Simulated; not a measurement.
# SeNd, r2SCAN: a self-consistent calculation at fixed positions

Program: an electronic-structure code (development build), plane waves with its own PAW datasets. The cell is a known structure type with other elements put in, at an estimated volume. It was generated, and needn't be a real material.

## Input

Lengths are in Å, energies in eV and positions fractional. Keys for the starting density, mixing and convergence are left out.

```yaml
crystal:
  lattice:
    - [0.0, 3.106179, 3.106179]
    - [3.106179, 0.0, 3.106179]
    - [3.106179, 3.106179, 0.0]
  atoms:
    - { symbol: Se, position: [0.5, 0.5, 0.5] }
    - { symbol: Nd, position: [0.0, 0.0, 0.0] }
kpoints:
  mp_grid: { grid: [5, 5, 5], shift: [0.0, 0.0, 0.0] }
magnetization:
  spin_polarized: false
scf:
  occupations: { method: methfessel_paxton, width: 0.0159 }
hamiltonian:
  pseudopotentials: { kind: paw }
  xc: r2scan
basis:
  ecutwfc: 500
```

## Result

- Free energy: -12824.5886 eV per cell, -6412.2943 eV per atom (its zero depends on the PAW datasets)
- Energy extrapolated to zero smearing: -12824.5885 eV per cell
- Valence electrons: 30
- k-points at the start of the run: 63 (the crystal's symmetry wasn't imposed)
- Spin: not polarised

Electrons near each atom are the smooth valence density's integral over a sphere (radii in Å: Se 1.40, Nd 1.40). The spheres may overlap, only waves up to 11 Å⁻¹ are summed, and the values aren't ionic charges.

| Atom | Electrons |
|---|---|
| Se 1 | 15.13 |
| Nd 2 | 11.49 |

Long-wave Fourier components of the smooth valence density, as its integral over the cell times exp(-iG·r), in electrons:

| h k l | d, Å | Re | Im |
|---|---|---|---|
| 0 0 1 | 3.587 | -4.18 | 0.00 |
| 0 1 0 | 3.587 | -4.18 | 0.00 |
| 1 0 0 | 3.587 | -4.18 | 0.00 |
| 1 1 1 | 3.587 | -4.18 | 0.00 |
| 0 1 1 | 3.106 | 18.0 | 0.00 |
| 1 0 1 | 3.106 | 18.0 | 0.00 |
| 1 1 0 | 3.106 | 18.0 | 0.00 |
| 0 1 -1 | 2.196 | 12.5 | 0.00 |
| 1 0 -1 | 2.196 | 12.5 | 0.00 |
| 1 1 2 | 2.196 | 12.5 | 0.00 |
| 1 2 1 | 2.196 | 12.5 | 0.00 |
| 1 -1 0 | 2.196 | 12.5 | 0.00 |
| 2 1 1 | 2.196 | 12.5 | 0.00 |
| 0 1 2 | 1.873 | -4.45 | 0.00 |

This state isn't known to be the ground state.
